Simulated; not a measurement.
# Sr2O6NH3, a composed functional: a self-consistent calculation at fixed positions

Program: an electronic-structure code (development build), plane waves with its own PAW datasets. The cell is a crystal's, with a point defect. It was generated, and needn't be a real material.

## Input

Lengths are in Å, energies in eV and positions fractional. Keys for the starting density, mixing and convergence are left out.

```yaml
crystal:
  lattice:
    - [3.252753, 5.724949, 0.106779]
    - [-3.311299, 5.758751, -0.015884]
    - [0.066099, 0.028279, 3.551974]
  atoms:
    - { symbol: Sr, position: [0.66668, 0.661395, 0.004731] }
    - { symbol: Sr, position: [0.339793, 0.326232, 0.006184] }
    - { symbol: O, position: [0.989433, 0.204972, 0.004232] }
    - { symbol: O, position: [0.189225, 0.79258, 0.020772] }
    - { symbol: "N", position: [0.814639, 0.98706, 0.991703] }
    - { symbol: O, position: [0.000999, 0.994661, 0.99486] }
    - { symbol: O, position: [0.45648, 0.99563, 0.501842] }
    - { symbol: O, position: [0.008086, 0.541499, 0.516884] }
    - { symbol: O, position: [0.555471, 0.441205, 0.482504] }
    - { symbol: H, position: [0.31513, 0.004405, 0.495961] }
    - { symbol: H, position: [0.015273, 0.695133, 0.486941] }
    - { symbol: H, position: [0.70251, 0.308601, 0.510719] }
kpoints:
  mp_grid: { grid: [3, 3, 5], shift: [0.5, 0.5, 0.0] }
magnetization:
  spin_polarized: false
scf:
  occupations: { method: fermi_dirac, width: 0.0215 }
  lower_state_search: "off"
hamiltonian:
  pseudopotentials: { kind: paw }
  xc:
    exchange: { pbe: { weight: 1.0, kappa: 1.256, mu: 0.115 } }
    correlation: pbe
basis:
  ecutwfc: 420
```

## Result

- Free energy: -10737.4043 eV per cell, -894.7837 eV per atom (its zero depends on the PAW datasets)
- Energy extrapolated to zero smearing: -10737.4043 eV per cell
- Valence electrons: 64
- k-points at the start of the run: 23
- Spin: not polarised

Electrons near each atom are the smooth valence density's integral over a sphere (radii in Å: Sr 1.40, O 0.95, N 1.02, H 0.66). The spheres may overlap, only waves up to 11 Å⁻¹ are summed, and the values aren't ionic charges.

| Atom | Electrons |
|---|---|
| Sr 1 | 8.07 |
| Sr 2 | 8.08 |
| O 3 | 5.73 |
| O 4 | 5.88 |
| N 5 | 5.29 |
| O 6 | 6.47 |
| O 7 | 5.88 |
| O 8 | 5.73 |
| O 9 | 5.85 |
| H 10 | 1.25 |
| H 11 | 0.87 |
| H 12 | 1.17 |

Long-wave Fourier components of the smooth valence density, as its integral over the cell times exp(-iG·r), in electrons:

| h k l | d, Å | Re | Im |
|---|---|---|---|
| 1 1 0 | 5.741 | 1.51 | -0.11 |
| 0 1 0 | 5.723 | 0.10 | -0.20 |
| 1 0 0 | 5.670 | 1.57 | -0.41 |
| 0 0 1 | 3.550 | 12.1 | -0.77 |
| 1 2 0 | 3.321 | 6.37 | -1.28 |
| 2 1 0 | 3.291 | 10.2 | 1.63 |
| 1 -1 0 | 3.280 | 6.68 | -2.72 |
| 1 0 1 | 3.065 | 9.99 | 0.33 |
| 0 1 -1 | 3.050 | 8.90 | 0.26 |
| 1 1 1 | 3.041 | 10.0 | -1.67 |
| 1 1 -1 | 2.998 | 10.5 | 0.76 |
| 0 1 1 | 2.984 | 9.08 | 0.89 |
| 1 0 -1 | 2.956 | 10.9 | -1.44 |
| 2 2 0 | 2.870 | 8.77 | 0.32 |

This state isn't known to be the ground state.
